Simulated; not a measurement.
# Co2O2, r2SCAN: a self-consistent calculation at fixed positions

Program: an electronic-structure code (development build), plane waves with its own PAW datasets. The cell is a known structure type with other elements put in, at an estimated volume. It was generated, and needn't be a real material.

## Input

Lengths are in Å, energies in eV and positions fractional. Keys for the starting density, mixing and convergence are left out.

```yaml
crystal:
  lattice:
    - [4.3653987, 2.18269935, 2.18269935]
    - [2.18269935, 4.3653987, 2.18269935]
    - [2.18269935, 2.18269935, 4.3653987]
  atoms:
    - { symbol: Co, position: [0.0, 0.0, 0.0], spin: 3.0 }
    - { symbol: Co, position: [0.5, 0.5, 0.5], spin: -3.0 }
    - { symbol: O, position: [0.25, 0.25, 0.25] }
    - { symbol: O, position: [0.75, 0.75, 0.75] }
kpoints:
  mp_grid: { grid: [7, 7, 7], shift: [0.5, 0.5, 0.5] }
magnetization:
  spin_polarized: true
scf:
  occupations: { method: fermi_dirac, width: 0.0595 }
hamiltonian:
  pseudopotentials: { kind: paw }
  xc: r2scan
basis:
  ecutwfc: 500
```

## Result

- Free energy: -11399.1748 eV per cell, -2849.7937 eV per atom (its zero depends on the PAW datasets)
- Energy extrapolated to zero smearing: -11399.1748 eV per cell
- Valence electrons: 46
- k-points at the start of the run: 44
- Spin: collinear
- Total spin moment of the cell: about 0.0 μB

Electrons near each atom are the smooth valence density's integral over a sphere (radii in Å: Co 1.39, O 0.95). The spheres may overlap, only waves up to 11 Å⁻¹ are summed, and the values aren't ionic charges. The spin moments are the program's own, from other spheres that don't overlap.

| Atom | Electrons | Spin moment, μB |
|---|---|---|
| Co 1 | 16.20 | 2.56 |
| Co 2 | 16.20 | -2.56 |
| O 3 | 5.75 | 0.00 |
| O 4 | 5.75 | 0.00 |

Long-wave Fourier components of the smooth valence density, as its integral over the cell times exp(-iG·r), in electrons:

| h k l | d, Å | Re | Im |
|---|---|---|---|
| 2 2 2 | 2.520 | 14.9 | 0.00 |
| 0 1 1 | 2.520 | 14.8 | 0.00 |
| 1 0 1 | 2.520 | 14.8 | 0.00 |
| 1 1 0 | 2.520 | 14.8 | 0.00 |
| 1 2 1 | 2.183 | 27.3 | 0.00 |
| 2 1 1 | 2.183 | 27.3 | 0.00 |
| 1 1 2 | 2.183 | 27.3 | 0.00 |
| 2 3 3 | 1.543 | 18.8 | 0.00 |
| 3 2 3 | 1.543 | 18.8 | 0.00 |
| 3 3 2 | 1.543 | 18.8 | 0.00 |
| 0 1 -1 | 1.543 | 18.5 | 0.00 |
| 1 0 -1 | 1.543 | 18.5 | 0.00 |
| 1 -1 0 | 1.543 | 18.5 | 0.00 |
| 3 3 4 | 1.316 | 9.48 | 0.00 |

This state isn't known to be the ground state.
